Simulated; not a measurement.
# NiF2Ca2S2, PBE0: a self-consistent calculation at fixed positions

Program: an electronic-structure code (development build), plane waves with its own PAW datasets. The cell is a crystal's, with a point defect. It was generated, and needn't be a real material.

## Input

Lengths are in Å, energies in eV and positions fractional. Keys for the starting density, mixing and convergence are left out.

```yaml
crystal:
  lattice:
    - [0.00144, 3.767567, -0.059209]
    - [3.667956, 0.00144, 0.001217]
    - [1.831988, 2.016398, -8.590948]
  atoms:
    - { symbol: Ni, position: [0.997949, 0.994758, 0.994288] }
    - { symbol: F, position: [0.491917, 0.00776, 0.98894] }
    - { symbol: F, position: [0.986754, 0.508768, 0.998558] }
    - { symbol: Ca, position: [0.410286, 0.416681, 0.179223] }
    - { symbol: Ca, position: [0.601713, 0.595245, 0.814282] }
    - { symbol: S, position: [0.159171, 0.163359, 0.657138] }
    - { symbol: S, position: [0.843884, 0.833991, 0.342477] }
kpoints:
  mp_grid: { grid: [3, 3, 1], shift: [0, 0, 0] }
magnetization:
  spin_polarized: false
scf:
  occupations: { method: fermi_dirac, width: 0.0289 }
hamiltonian:
  pseudopotentials: { kind: paw }
  xc: pbe0
basis:
  ecutwfc: 420
```

## Result

The hybrid ran on the mesh above. Its free energy and density were then corrected to a 5×5×2 mesh, by adding the change that a PBE run showed between the two meshes.

- Free energy: -12899.8400 eV per cell, -1842.8343 eV per atom (its zero depends on the PAW datasets)
- Valence electrons: 64
- k-points at the start of the run: 5
- Spin: not polarised

Electrons near each atom are the smooth valence density's integral over a sphere (radii in Å: Ni 1.38, F 0.96, Ca 1.40, S 1.32). The spheres may overlap, only waves up to 11 Å⁻¹ are summed, and the values aren't ionic charges.

| Atom | Electrons |
|---|---|
| Ni 1 | 18.67 |
| F 2 | 6.87 |
| F 3 | 6.88 |
| Ca 4 | 8.47 |
| Ca 5 | 8.50 |
| S 6 | 5.16 |
| S 7 | 5.14 |

Long-wave Fourier components of the smooth valence density, as its integral over the cell times exp(-iG·r), in electrons:

| h k l | d, Å | Re | Im |
|---|---|---|---|
| 0 0 1 | 8.559 | 32.0 | 1.30 |
| 0 0 2 | 4.279 | 14.8 | 1.68 |
| 1 0 1 | 3.703 | 6.60 | 0.74 |
| 1 0 0 | 3.654 | 8.07 | 0.76 |
| 0 1 0 | 3.587 | 7.58 | 0.95 |
| 0 1 1 | 3.586 | 7.20 | 1.62 |
| 1 0 2 | 3.189 | 9.62 | 0.74 |
| 1 0 -1 | 3.099 | 10.3 | 0.17 |
| 0 1 -1 | 3.086 | 9.82 | -0.46 |
| 0 1 2 | 3.084 | 10.0 | 2.08 |
| 0 0 3 | 2.853 | 18.0 | 2.05 |
| 1 1 1 | 2.629 | 16.4 | -0.04 |
| 1 -1 0 | 2.627 | 16.5 | -1.53 |
| 1 0 3 | 2.574 | 24.4 | 0.98 |

This state isn't known to be the ground state.
